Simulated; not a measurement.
# Ir2P, a composed functional: a self-consistent calculation at fixed positions

Program: an electronic-structure code (development build), plane waves with its own PAW datasets. The cell is a slab in vacuum. It was generated, and needn't be a real material.

## Input

Lengths are in Å, energies in eV and positions fractional. Keys for the starting density, mixing and convergence are left out.

```yaml
crystal:
  lattice:
    - [3.98019, 0.0, 0.0]
    - [-2.18072, -6.460982, 0.0]
    - [0.0, 0.0, 10.02168]
  atoms:
    - { symbol: Ir, position: [0.479749, 0.876723, 0.141631] }
    - { symbol: Ir, position: [0.834424, 0.582965, 0.075057] }
    - { symbol: P, position: [0.001408, 0.932886, 0.025157] }
kpoints:
  mp_grid: { grid: [5, 3, 1], shift: [0.0, 0.0, 0.0] }
magnetization:
  spin_polarized: false
scf:
  occupations: { method: fermi_dirac }
  lower_state_search: "off"
hamiltonian:
  pseudopotentials: { kind: paw }
  xc:
    exchange: { pbe: { weight: 1.0, kappa: 1.115, mu: 0.1972 } }
    correlation: pbe
basis:
  ecutwfc: 420
```

## Result

- Free energy: -24561.4437 eV per cell, -8187.1479 eV per atom (its zero depends on the PAW datasets)
- Energy extrapolated to zero smearing: -24561.3278 eV per cell
- Valence electrons: 39
- k-points at the start of the run: 8
- Spin: not polarised

Electrons near each atom are the smooth valence density's integral over a sphere (radii in Å: Ir 1.40, P 1.39). The spheres may overlap, only waves up to 11 Å⁻¹ are summed, and the values aren't ionic charges.

| Atom | Electrons |
|---|---|
| Ir 1 | 15.78 |
| Ir 2 | 15.62 |
| P 3 | 4.72 |

Long-wave Fourier components of the smooth valence density, as its integral over the cell times exp(-iG·r), in electrons:

| h k l | d, Å | Re | Im |
|---|---|---|---|
| 0 0 1 | 10.022 | 29.0 | -20.5 |
| 0 1 0 | 6.461 | 1.32 | 19.7 |
| 0 1 1 | 5.430 | 9.99 | 11.4 |
| 0 1 -1 | 5.430 | -12.5 | 16.9 |
| 0 0 2 | 5.011 | 8.50 | -25.7 |
| 0 1 2 | 3.960 | 8.30 | 2.15 |
| 0 1 -2 | 3.960 | -19.4 | 3.79 |
| 1 -1 0 | 3.834 | -7.29 | -5.84 |
| 1 0 0 | 3.771 | -3.20 | 8.69 |
| 1 -1 1 | 3.581 | -3.76 | -0.07 |
| 1 -1 -1 | 3.581 | -3.78 | -13.5 |
| 1 0 1 | 3.530 | 3.57 | 13.5 |
| 1 0 -1 | 3.530 | -3.01 | 2.08 |
| 0 0 3 | 3.341 | -6.12 | -16.8 |

This state isn't known to be the ground state.
